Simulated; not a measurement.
# Pr2Fe2O2As2, a composed functional: a self-consistent calculation at fixed positions

Program: an electronic-structure code (development build), plane waves with its own PAW datasets. The cell is strained, with displaced atoms. It was generated, and needn't be a real material.

## Input

Lengths are in Å, energies in eV and positions fractional. Keys for the starting density, mixing and convergence are left out.

```yaml
crystal:
  lattice:
    - [3.973536, 0.106134, -0.072033]
    - [0.106134, 3.993257, -0.056804]
    - [-0.155364, -0.122517, 8.58087]
  atoms:
    - { symbol: Pr, position: [0.209336, 0.268801, 0.142261] }
    - { symbol: Pr, position: [0.728864, 0.759853, 0.866407] }
    - { symbol: Fe, position: [0.757576, 0.263134, 0.507731] }
    - { symbol: Fe, position: [0.236075, 0.762409, 0.489479] }
    - { symbol: O, position: [0.755297, 0.261091, 0.00786] }
    - { symbol: O, position: [0.269089, 0.720306, 0.009175] }
    - { symbol: As, position: [0.302457, 0.2621, 0.646609] }
    - { symbol: As, position: [0.728097, 0.729867, 0.344609] }
kpoints:
  mp_grid: { grid: [5, 5, 2], shift: [0.5, 0.0, 0.5] }
magnetization:
  spin_polarized: false
scf:
  occupations: { method: fermi_dirac }
  lower_state_search: "off"
hamiltonian:
  pseudopotentials: { kind: paw }
  xc:
    exchange: { pbe: { weight: 1.0, kappa: 1.195, mu: 0.1245 } }
    correlation: pbe
basis:
  ecutwfc: 420
```

## Result

- Free energy: -33304.1354 eV per cell, -4163.0169 eV per atom (its zero depends on the PAW datasets)
- Energy extrapolated to zero smearing: -33303.6885 eV per cell
- Valence electrons: 100
- k-points at the start of the run: 25
- Spin: not polarised

Electrons near each atom are the smooth valence density's integral over a sphere (radii in Å: Pr 1.40, Fe 1.40, O 0.95, As 1.40). The spheres may overlap, only waves up to 11 Å⁻¹ are summed, and the values aren't ionic charges.

| Atom | Electrons |
|---|---|
| Pr 1 | 10.61 |
| Pr 2 | 10.49 |
| Fe 3 | 15.94 |
| Fe 4 | 15.88 |
| O 5 | 5.71 |
| O 6 | 5.69 |
| As 7 | 14.40 |
| As 8 | 14.34 |

Long-wave Fourier components of the smooth valence density, as its integral over the cell times exp(-iG·r), in electrons:

| h k l | d, Å | Re | Im |
|---|---|---|---|
| 0 0 1 | 8.574 | -20.6 | -1.76 |
| 0 0 2 | 4.287 | 26.7 | -0.96 |
| 0 1 0 | 3.988 | -4.22 | -0.10 |
| 1 0 0 | 3.967 | -3.16 | 0.76 |
| 0 1 -1 | 3.654 | -9.04 | -0.66 |
| 1 0 -1 | 3.650 | -4.18 | 4.35 |
| 0 1 1 | 3.579 | 8.80 | 2.19 |
| 1 0 1 | 3.554 | 7.10 | -3.13 |
| 1 0 -2 | 2.964 | 28.6 | -0.34 |
| 0 1 -2 | 2.960 | 31.6 | -1.41 |
| 1 1 0 | 2.889 | 2.05 | -1.30 |
| 0 1 2 | 2.881 | -31.6 | 0.28 |
| 1 0 2 | 2.862 | -23.1 | -0.54 |
| 0 0 3 | 2.858 | -3.60 | 0.31 |

This state isn't known to be the ground state.
